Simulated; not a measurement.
# BaAs2, r2SCAN: a self-consistent calculation at fixed positions

Program: an electronic-structure code (development build), plane waves with its own PAW datasets. The cell is a known structure type with other elements put in, at an estimated volume. It was generated, and needn't be a real material.

## Input

Lengths are in Å, energies in eV and positions fractional. Keys for the starting density, mixing and convergence are left out.

```yaml
crystal:
  lattice:
    - [2.272426, 3.935956, 0.0]
    - [-2.272426, 3.935956, 0.0]
    - [0.0, 0.0, 5.41826]
  atoms:
    - { symbol: Ba, position: [0.0, 0.0, 0.5] }
    - { symbol: As, position: [0.6667, 0.6666, 0.89694] }
    - { symbol: As, position: [0.3333, 0.3334, 0.10306] }
kpoints:
  mp_grid: { grid: [5, 5, 4], shift: [0.0, 0.0, 0.5] }
magnetization:
  spin_polarized: false
scf:
  occupations: { method: gaussian, width: 0.0108 }
  lower_state_search: "off"
hamiltonian:
  pseudopotentials: { kind: paw }
  xc: r2scan
basis:
  ecutwfc: 500
```

## Result

- Free energy: -15695.1079 eV per cell, -5231.7026 eV per atom (its zero depends on the PAW datasets)
- Energy extrapolated to zero smearing: -15695.1076 eV per cell
- Valence electrons: 40
- k-points at the start of the run: 30
- Spin: not polarised

Electrons near each atom are the smooth valence density's integral over a sphere (radii in Å: Ba 1.40, As 1.40). The spheres may overlap, only waves up to 11 Å⁻¹ are summed, and the values aren't ionic charges.

| Atom | Electrons |
|---|---|
| Ba 1 | 7.34 |
| As 2 | 13.84 |
| As 3 | 13.84 |

Long-wave Fourier components of the smooth valence density, as its integral over the cell times exp(-iG·r), in electrons:

| h k l | d, Å | Re | Im |
|---|---|---|---|
| 0 0 1 | 5.418 | 14.1 | 0.00 |
| 0 1 0 | 3.936 | -6.68 | 0.00 |
| 1 0 0 | 3.936 | -6.67 | 0.00 |
| 1 1 0 | 3.936 | -6.67 | 0.00 |
| 0 1 1 | 3.184 | -23.0 | 0.00 |
| 0 1 -1 | 3.184 | -1.18 | 0.00 |
| 1 0 1 | 3.184 | -23.0 | 0.00 |
| 1 0 -1 | 3.184 | -1.16 | 0.00 |
| 1 1 1 | 3.184 | -1.16 | 0.00 |
| 1 1 -1 | 3.184 | -23.0 | 0.00 |
| 0 0 2 | 2.709 | 7.76 | 0.00 |
| 1 -1 0 | 2.272 | 17.9 | 0.00 |
| 1 2 0 | 2.272 | 17.9 | 0.00 |
| 2 1 0 | 2.272 | 17.9 | 0.00 |

This state isn't known to be the ground state.
